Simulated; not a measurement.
# YS, PBE: a self-consistent calculation at fixed positions

Program: an electronic-structure code (development build), plane waves with its own PAW datasets. The cell matches entry 1539528 of the Crystallography Open Database, at 1.039 times its volume per atom.

## Input

Lengths are in Å, energies in eV and positions fractional. Keys for the starting density, mixing and convergence are left out.

```yaml
crystal:
  lattice:
    - [0.0, 2.778526, 2.778526]
    - [2.778526, 0.0, 2.778526]
    - [2.778526, 2.778526, 0.0]
  atoms:
    - { symbol: "Y", position: [0.5, 0.5, 0.5] }
    - { symbol: S, position: [0.0, 0.0, 0.0] }
kpoints:
  mp_grid: { grid: [6, 6, 6], shift: [0.0, 0.0, 0.0] }
magnetization:
  spin_polarized: false
scf:
  occupations: { method: cold, width: 0.1879 }
  lower_state_search: "off"
hamiltonian:
  pseudopotentials: { kind: paw }
  xc: pbe
basis:
  ecutwfc: 420
```

## Result

- Free energy: -4754.8158 eV per cell, -2377.4079 eV per atom (its zero depends on the PAW datasets)
- Energy extrapolated to zero smearing: -4754.8165 eV per cell
- Valence electrons: 17
- k-points at the start of the run: 16
- Spin: not polarised

Electrons near each atom are the smooth valence density's integral over a sphere (radii in Å: Y 1.40, S 1.32). The spheres may overlap, only waves up to 11 Å⁻¹ are summed, and the values aren't ionic charges.

| Atom | Electrons |
|---|---|
| Y 1 | 8.94 |
| S 2 | 5.50 |

Long-wave Fourier components of the smooth valence density, as its integral over the cell times exp(-iG·r), in electrons:

| h k l | d, Å | Re | Im |
|---|---|---|---|
| 0 0 1 | 3.208 | -2.69 | 0.00 |
| 0 1 0 | 3.208 | -2.69 | 0.00 |
| 1 0 0 | 3.208 | -2.69 | 0.00 |
| 1 1 1 | 3.208 | -2.69 | 0.00 |
| 0 1 1 | 2.779 | 7.07 | 0.00 |
| 1 0 1 | 2.779 | 7.07 | 0.00 |
| 1 1 0 | 2.779 | 7.07 | 0.00 |
| 0 1 -1 | 1.965 | 3.47 | 0.00 |
| 1 0 -1 | 1.965 | 3.47 | 0.00 |
| 1 1 2 | 1.965 | 3.47 | 0.00 |
| 1 2 1 | 1.965 | 3.47 | 0.00 |
| 1 -1 0 | 1.965 | 3.47 | 0.00 |
| 2 1 1 | 1.965 | 3.47 | 0.00 |
| 0 1 2 | 1.675 | -1.66 | 0.00 |

This state isn't known to be the ground state.
